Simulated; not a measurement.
# O6Na4Mo2B2, PBE: a self-consistent calculation at fixed positions

Program: an electronic-structure code (development build), plane waves with its own PAW datasets. The cell is a known structure type with other elements put in, then strained and with its atoms displaced. It was generated, and needn't be a real material.

## Input

Lengths are in Å, energies in eV and positions fractional. Keys for the starting density, mixing and convergence are left out.

```yaml
crystal:
  lattice:
    - [5.572246, 0.027701, 0.201039]
    - [0.025696, 5.200682, 0.021332]
    - [0.18536, 0.021202, 5.25337]
  atoms:
    - { symbol: O, position: [0.246379, 0.750194, 0.041265] }
    - { symbol: O, position: [0.743889, 0.25601, 0.948124] }
    - { symbol: Na, position: [0.473404, 0.737217, 0.36803] }
    - { symbol: Na, position: [0.015867, 0.75245, 0.385971] }
    - { symbol: Na, position: [0.997682, 0.262459, 0.635969] }
    - { symbol: Na, position: [0.516707, 0.251874, 0.649817] }
    - { symbol: O, position: [0.252257, 0.938332, 0.644504] }
    - { symbol: O, position: [0.268861, 0.539987, 0.6516] }
    - { symbol: O, position: [0.752955, 0.018631, 0.363817] }
    - { symbol: O, position: [0.747181, 0.468907, 0.35426] }
    - { symbol: Mo, position: [0.743306, 0.758561, 0.922202] }
    - { symbol: Mo, position: [0.234316, 0.2603, 0.093972] }
    - { symbol: B, position: [0.246906, 0.746085, 0.802344] }
    - { symbol: B, position: [0.756295, 0.270144, 0.196311] }
kpoints:
  mp_grid: { grid: [3, 4, 4], shift: [0.0, 0.0, 0.5] }
magnetization:
  spin_polarized: false
scf:
  occupations: { method: fermi_dirac }
  lower_state_search: "off"
hamiltonian:
  pseudopotentials: { kind: paw }
  xc: pbe
basis:
  ecutwfc: 420
```

## Result

- Free energy: -19566.1752 eV per cell, -1397.5839 eV per atom (its zero depends on the PAW datasets)
- Energy extrapolated to zero smearing: -19565.8610 eV per cell
- Valence electrons: 106
- k-points at the start of the run: 24
- Spin: not polarised

Electrons near each atom are the smooth valence density's integral over a sphere (radii in Å: O 0.95, Na 1.40, Mo 1.40, B 1.15). The spheres may overlap, only waves up to 11 Å⁻¹ are summed, and the values aren't ionic charges.

| Atom | Electrons |
|---|---|
| O 1 | 5.93 |
| O 2 | 5.88 |
| Na 3 | 9.12 |
| Na 4 | 9.02 |
| Na 5 | 8.87 |
| Na 6 | 9.01 |
| O 7 | 5.97 |
| O 8 | 5.94 |
| O 9 | 5.71 |
| O 10 | 5.92 |
| Mo 11 | 12.26 |
| Mo 12 | 12.29 |
| B 13 | 6.61 |
| B 14 | 5.31 |

Long-wave Fourier components of the smooth valence density, as its integral over the cell times exp(-iG·r), in electrons:

| h k l | d, Å | Re | Im |
|---|---|---|---|
| 1 0 0 | 5.561 | 0.06 | -1.15 |
| 0 0 1 | 5.243 | -3.71 | 1.04 |
| 0 1 0 | 5.200 | -2.01 | 1.78 |
| 1 0 1 | 3.958 | 4.35 | -0.29 |
| 1 1 0 | 3.817 | 2.90 | -0.06 |
| 1 -1 0 | 3.781 | -1.32 | 2.23 |
| 0 1 1 | 3.706 | 8.12 | -1.29 |
| 1 0 -1 | 3.686 | -5.00 | 2.05 |
| 0 1 -1 | 3.678 | -7.98 | -2.06 |
| 1 1 1 | 3.169 | -10.8 | 0.69 |
| 1 -1 1 | 3.131 | 8.86 | -1.00 |
| 1 1 -1 | 3.009 | -7.44 | -1.42 |
| 1 -1 -1 | 3.006 | 6.90 | 3.11 |
| 2 0 0 | 2.781 | -16.3 | -1.59 |

This state isn't known to be the ground state.
